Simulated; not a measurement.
# SAsCOH3, B3LYP: a self-consistent calculation at fixed positions

Program: an electronic-structure code (development build), plane waves with its own PAW datasets. The system is an isolated atom, molecule or cluster in a periodic box.

## Input

Lengths are in Å, energies in eV and positions fractional. Keys for the starting density, mixing and convergence are left out.

```yaml
crystal:
  lattice:
    - [11.663283, 0.0, 0.0]
    - [0.0, 10.747144, 0.0]
    - [0.0, 0.0, 11.336432]
  atoms:
    - { symbol: S, position: [0.347962287, 0.581153819, 0.532621046] }
    - { symbol: As, position: [0.461610036, 0.434493153, 0.46050311] }
    - { symbol: C, position: [0.600202509, 0.534016976, 0.432878744] }
    - { symbol: O, position: [0.621277312, 0.622375718, 0.507188973] }
    - { symbol: H, position: [0.39484952, 0.584706797, 0.642005273] }
    - { symbol: H, position: [0.499319016, 0.377624282, 0.575180948] }
    - { symbol: H, position: [0.652037713, 0.516233829, 0.357994727] }
kpoints:
  mp_grid: { grid: [1, 1, 1], shift: [0, 0, 0] }
magnetization:
  spin_polarized: false
scf:
  occupations: { method: gaussian, width: 0.0971 }
hamiltonian:
  pseudopotentials: { kind: paw }
  xc: b3lyp
basis:
  ecutwfc: 420
```

## Result

- Free energy: -6640.3601 eV per cell, -948.6229 eV per atom (its zero depends on the PAW datasets)
- Valence electrons: 34
- k-points at the start of the run: 1
- Spin: not polarised

Electrons near each atom are the smooth valence density's integral over a sphere (radii in Å: S 1.32, As 1.40, C 1.06, O 0.95, H 0.66). The spheres may overlap, only waves up to 11 Å⁻¹ are summed, and the values aren't ionic charges.

| Atom | Electrons |
|---|---|
| S 1 | 5.50 |
| As 2 | 14.46 |
| C 3 | 4.61 |
| O 4 | 5.78 |
| H 5 | 0.75 |
| H 6 | 0.71 |
| H 7 | 0.92 |

Long-wave Fourier components of the smooth valence density, as its integral over the cell times exp(-iG·r), in electrons:

| h k l | d, Å | Re | Im |
|---|---|---|---|
| 1 0 0 | 11.663 | -26.9 | -1.62 |
| 0 0 1 | 11.336 | -31.1 | -3.19 |
| 0 1 0 | 10.747 | -28.4 | 1.93 |
| 1 0 1 | 8.129 | 26.4 | 4.63 |
| 1 0 -1 | 8.129 | 23.0 | -1.67 |
| 1 1 0 | 7.903 | 20.3 | 2.25 |
| 1 -1 0 | 7.903 | 25.0 | 1.15 |
| 0 1 1 | 7.799 | 24.1 | 1.39 |
| 0 1 -1 | 7.799 | 27.7 | -4.94 |
| 1 1 1 | 6.483 | -18.5 | -4.18 |
| 1 1 -1 | 6.483 | -18.3 | -0.16 |
| 1 -1 1 | 6.483 | -26.2 | -5.19 |
| 1 -1 -1 | 6.483 | -20.1 | 2.99 |
| 2 0 0 | 5.832 | 12.1 | 1.93 |

This state isn't known to be the ground state.
